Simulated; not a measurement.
# Ti4O12Ba4, PBE +U: a self-consistent calculation at fixed positions

Program: an electronic-structure code (development build), plane waves with its own PAW datasets. The cell is a crystal's, with a point defect. It was generated, and needn't be a real material.

## Input

Lengths are in Å, energies in eV and positions fractional. Keys for the starting density, mixing and convergence are left out.

```yaml
crystal:
  lattice:
    - [4.00353382, 4.00353382, 0.0]
    - [-4.00353382, 4.00353382, 0.0]
    - [0.0, 0.0, 8.00706764]
  atoms:
    - { symbol: Ti, position: [0.0, 0.0, 0.0] }
    - { symbol: Ti, position: [0.0, 0.0, 0.5] }
    - { symbol: Ti, position: [0.5, 0.5, 0.01426288] }
    - { symbol: Ti, position: [0.5, 0.5, 0.48573712] }
    - { symbol: O, position: [0.25, 0.75, 0.0] }
    - { symbol: O, position: [0.25, 0.75, 0.5] }
    - { symbol: O, position: [0.75, 0.25, 0.0] }
    - { symbol: O, position: [0.75, 0.25, 0.5] }
    - { symbol: O, position: [0.25, 0.25, 0.0] }
    - { symbol: O, position: [0.25, 0.25, 0.5] }
    - { symbol: O, position: [0.75, 0.75, 0.0] }
    - { symbol: O, position: [0.75, 0.75, 0.5] }
    - { symbol: O, position: [0.0, 0.0, 0.25] }
    - { symbol: O, position: [0.0, 0.0, 0.75] }
    - { symbol: O, position: [0.5, 0.5, 0.25] }
    - { symbol: O, position: [0.5, 0.5, 0.75], spin: 1.0 }
    - { symbol: Ba, position: [0.5, 0.0, 0.25] }
    - { symbol: Ba, position: [0.5, 0.0, 0.75] }
    - { symbol: Ba, position: [0.0, 0.5, 0.25] }
    - { symbol: Ba, position: [0.0, 0.5, 0.75] }
kpoints:
  mp_grid: { grid: [3, 3, 3], shift: [0.0, 0.0, 0.5] }
magnetization:
  spin_polarized: true
scf:
  occupations: { method: fermi_dirac }
hamiltonian:
  pseudopotentials: { kind: paw }
  xc: pbe
  hubbard:
    projectors: all-electron-ortho-atomic
    sites: [{ species: O, l: p, u_eff: 6.95 }]
basis:
  ecutwfc: 420
total_charge: 1
```

## Result

- Free energy: -40617.7387 eV per cell, -2030.8869 eV per atom (its zero depends on the PAW datasets)
- Energy extrapolated to zero smearing: -40617.7387 eV per cell
- Valence electrons: 159
- k-points at the start of the run: 14 (the crystal's symmetry wasn't imposed)
- Spin: collinear
- Total spin moment of the cell: about 1.0 μB

Electrons near each atom are the smooth valence density's integral over a sphere (radii in Å: Ti 1.40, O 0.95, Ba 1.40). The spheres may overlap, only waves up to 11 Å⁻¹ are summed, and the values aren't ionic charges. The spin moments are the program's own, from other spheres that don't overlap.

| Atom | Electrons | Spin moment, μB |
|---|---|---|
| Ti 1 | 11.44 | 0.00 |
| Ti 2 | 11.44 | 0.00 |
| Ti 3 | 11.52 | -0.01 |
| Ti 4 | 11.52 | -0.01 |
| O 5 | 5.78 | 0.00 |
| O 6 | 5.78 | 0.00 |
| O 7 | 5.78 | 0.00 |
| O 8 | 5.78 | 0.00 |
| O 9 | 5.77 | 0.02 |
| O 10 | 5.77 | 0.02 |
| O 11 | 5.77 | 0.02 |
| O 12 | 5.77 | 0.02 |
| O 13 | 5.77 | 0.00 |
| O 14 | 5.78 | 0.00 |
| O 15 | 5.84 | 0.00 |
| O 16 | 5.52 | 0.81 |
| Ba 17 | 7.42 | 0.00 |
| Ba 18 | 7.40 | 0.01 |
| Ba 19 | 7.42 | 0.00 |
| Ba 20 | 7.40 | 0.01 |

Long-wave Fourier components of the smooth valence density, as its integral over the cell times exp(-iG·r), in electrons:

| h k l | d, Å | Re | Im |
|---|---|---|---|
| 0 0 1 | 8.007 | 0.00 | -2.07 |
| 0 1 0 | 5.662 | 0.26 | 0.00 |
| 1 0 0 | 5.662 | 0.26 | 0.00 |
| 0 1 1 | 4.623 | 0.00 | 1.83 |
| 0 1 -1 | 4.623 | 0.00 | -1.83 |
| 1 0 1 | 4.623 | 0.00 | 1.83 |
| 1 0 -1 | 4.623 | 0.00 | -1.83 |
| 0 0 2 | 4.003 | 33.9 | 0.00 |
| 1 1 0 | 4.003 | 33.6 | 0.00 |
| 1 -1 0 | 4.003 | 33.4 | 0.00 |
| 1 1 1 | 3.581 | 0.00 | -1.53 |
| 1 1 -1 | 3.581 | 0.00 | 1.53 |
| 1 -1 1 | 3.581 | 0.00 | -1.67 |
| 1 -1 -1 | 3.581 | 0.00 | 1.67 |

This state isn't known to be the ground state.
